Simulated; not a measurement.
# Au2Cl6Cs2, PBE: a self-consistent calculation at fixed positions

Program: an electronic-structure code (development build), plane waves with its own PAW datasets. The cell is strained, with displaced atoms. It was generated, and needn't be a real material.

## Input

Lengths are in Å, energies in eV and positions fractional. Keys for the starting density, mixing and convergence are left out.

```yaml
crystal:
  lattice:
    - [0.029845, 7.503291, 0.029192]
    - [7.235332, 0.029845, -0.065195]
    - [3.679995, 3.745341, -5.191355]
  atoms:
    - { symbol: Au, position: [0.462101, 0.4936, 0.02518] }
    - { symbol: Cl, position: [0.228493, 0.252073, 0.543109] }
    - { symbol: Cl, position: [0.760094, 0.824992, 0.478425] }
    - { symbol: Cs, position: [0.727362, 0.21574, 0.561279] }
    - { symbol: Cs, position: [0.271105, 0.764604, 0.536457] }
    - { symbol: Cl, position: [0.28419, 0.279367, 0.980828] }
    - { symbol: Cl, position: [0.280873, 0.71296, 0.015894] }
    - { symbol: Cl, position: [0.695367, 0.709161, 0.005137] }
    - { symbol: Cl, position: [0.734432, 0.277488, 0.987711] }
    - { symbol: Au, position: [0.995454, 0.006588, 0.021632] }
kpoints:
  mp_grid: { grid: [3, 3, 4], shift: [0.5, 0.0, 0.5] }
magnetization:
  spin_polarized: false
scf:
  occupations: { method: fermi_dirac }
  lower_state_search: "off"
hamiltonian:
  pseudopotentials: { kind: paw }
  xc: pbe
basis:
  ecutwfc: 420
```

## Result

- Free energy: -44125.9214 eV per cell, -4412.5921 eV per atom (its zero depends on the PAW datasets)
- Energy extrapolated to zero smearing: -44125.9180 eV per cell
- Valence electrons: 98
- k-points at the start of the run: 18
- Spin: not polarised

Electrons near each atom are the smooth valence density's integral over a sphere (radii in Å: Au 1.40, Cl 1.28, Cs 1.40). The spheres may overlap, only waves up to 11 Å⁻¹ are summed, and the values aren't ionic charges.

| Atom | Electrons |
|---|---|
| Au 1 | 18.23 |
| Cl 2 | 6.22 |
| Cl 3 | 6.25 |
| Cs 4 | 6.70 |
| Cs 5 | 6.69 |
| Cl 6 | 6.28 |
| Cl 7 | 6.48 |
| Cl 8 | 6.29 |
| Cl 9 | 6.18 |
| Au 10 | 17.71 |

Long-wave Fourier components of the smooth valence density, as the integral over the cell of the density times exp(-iG·r), in electrons:

| h k l | d, Å | Re | Im |
|---|---|---|---|
| 1 0 0 | 6.097 | -5.07 | -3.44 |
| 1 0 1 | 6.050 | -3.09 | -3.43 |
| 0 1 1 | 5.980 | -4.33 | -0.86 |
| 0 1 0 | 5.878 | -0.25 | -2.07 |
| 1 1 1 | 5.229 | 31.9 | -2.49 |
| 1 -1 0 | 5.186 | 30.8 | 9.08 |
| 0 0 1 | 5.173 | 31.2 | 0.08 |
| 2 0 1 | 3.752 | 27.5 | 0.24 |
| 1 -1 -1 | 3.697 | 25.9 | 7.00 |
| 1 1 2 | 3.691 | 25.8 | -7.61 |
| 1 1 0 | 3.664 | 27.2 | 4.85 |
| 1 -1 1 | 3.629 | 27.1 | -3.68 |
| 0 2 1 | 3.617 | 25.0 | -11.2 |
| 2 1 2 | 3.181 | 0.60 | -3.28 |

This state isn't known to be the ground state.
